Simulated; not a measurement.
# V2As2, PBE +U: a self-consistent calculation at fixed positions

Program: an electronic-structure code (development build), plane waves with its own PAW datasets. The cell is a known structure type with other elements put in, at an estimated volume. It was generated, and needn't be a real material.

## Input

Lengths are in Å, energies in eV and positions fractional. Keys for the starting density, mixing and convergence are left out.

```yaml
crystal:
  lattice:
    - [2.58218328, 2.58218328, 0.0]
    - [-2.58218328, 2.58218328, 0.0]
    - [0.0, 0.0, 5.16436657]
  atoms:
    - { symbol: V, position: [0.0, 0.0, 0.0], spin: 2.0 }
    - { symbol: V, position: [0.5, 0.5, 0.5], spin: 2.0 }
    - { symbol: As, position: [0.0, 0.0, 0.5] }
    - { symbol: As, position: [0.5, 0.5, 0.0] }
kpoints:
  mp_grid: { grid: [5, 5, 4], shift: [0.5, 0.5, 0.0] }
magnetization:
  spin_polarized: true
scf:
  occupations: { method: fermi_dirac, width: 0.0525 }
hamiltonian:
  pseudopotentials: { kind: paw }
  xc: pbe
  hubbard:
    projectors: all-electron-ortho-atomic
    sites: [{ species: V, l: d, u_eff: 2.81 }]
basis:
  ecutwfc: 420
```

## Result

- Free energy: -15533.3318 eV per cell, -3883.3329 eV per atom (its zero depends on the PAW datasets)
- Energy extrapolated to zero smearing: -15533.3281 eV per cell
- Valence electrons: 56
- k-points at the start of the run: 51 (the crystal's symmetry wasn't imposed)
- Spin: collinear
- Total spin moment of the cell: about 4.1 μB

Electrons near each atom are the smooth valence density's integral over a sphere (radii in Å: V 1.40, As 1.40). The spheres may overlap, only waves up to 11 Å⁻¹ are summed, and the values aren't ionic charges. The spin moments are the program's own, from other spheres that don't overlap.

| Atom | Electrons | Spin moment, μB |
|---|---|---|
| V 1 | 12.11 | 2.02 |
| V 2 | 12.11 | 2.02 |
| As 3 | 14.35 | -0.18 |
| As 4 | 14.35 | -0.18 |

Long-wave Fourier components of the smooth valence density, as the integral over the cell of the density times exp(-iG·r), in electrons:

| h k l | d, Å | Re | Im |
|---|---|---|---|
| 0 1 1 | 2.982 | -3.54 | 0.00 |
| 0 1 -1 | 2.982 | -3.54 | 0.00 |
| 1 0 1 | 2.982 | -3.54 | 0.00 |
| 1 0 -1 | 2.982 | -3.54 | 0.00 |
| 0 0 2 | 2.582 | 32.9 | 0.00 |
| 1 1 0 | 2.582 | 32.6 | 0.00 |
| 1 -1 0 | 2.582 | 32.9 | 0.00 |
| 1 1 2 | 1.826 | 23.2 | 0.00 |
| 1 1 -2 | 1.826 | 23.2 | 0.00 |
| 1 -1 2 | 1.826 | 23.3 | 0.00 |
| 1 -1 -2 | 1.826 | 23.3 | 0.00 |
| 0 2 0 | 1.826 | 23.2 | 0.00 |
| 2 0 0 | 1.826 | 23.2 | 0.00 |
| 0 1 3 | 1.557 | -2.40 | 0.00 |

This state isn't known to be the ground state.
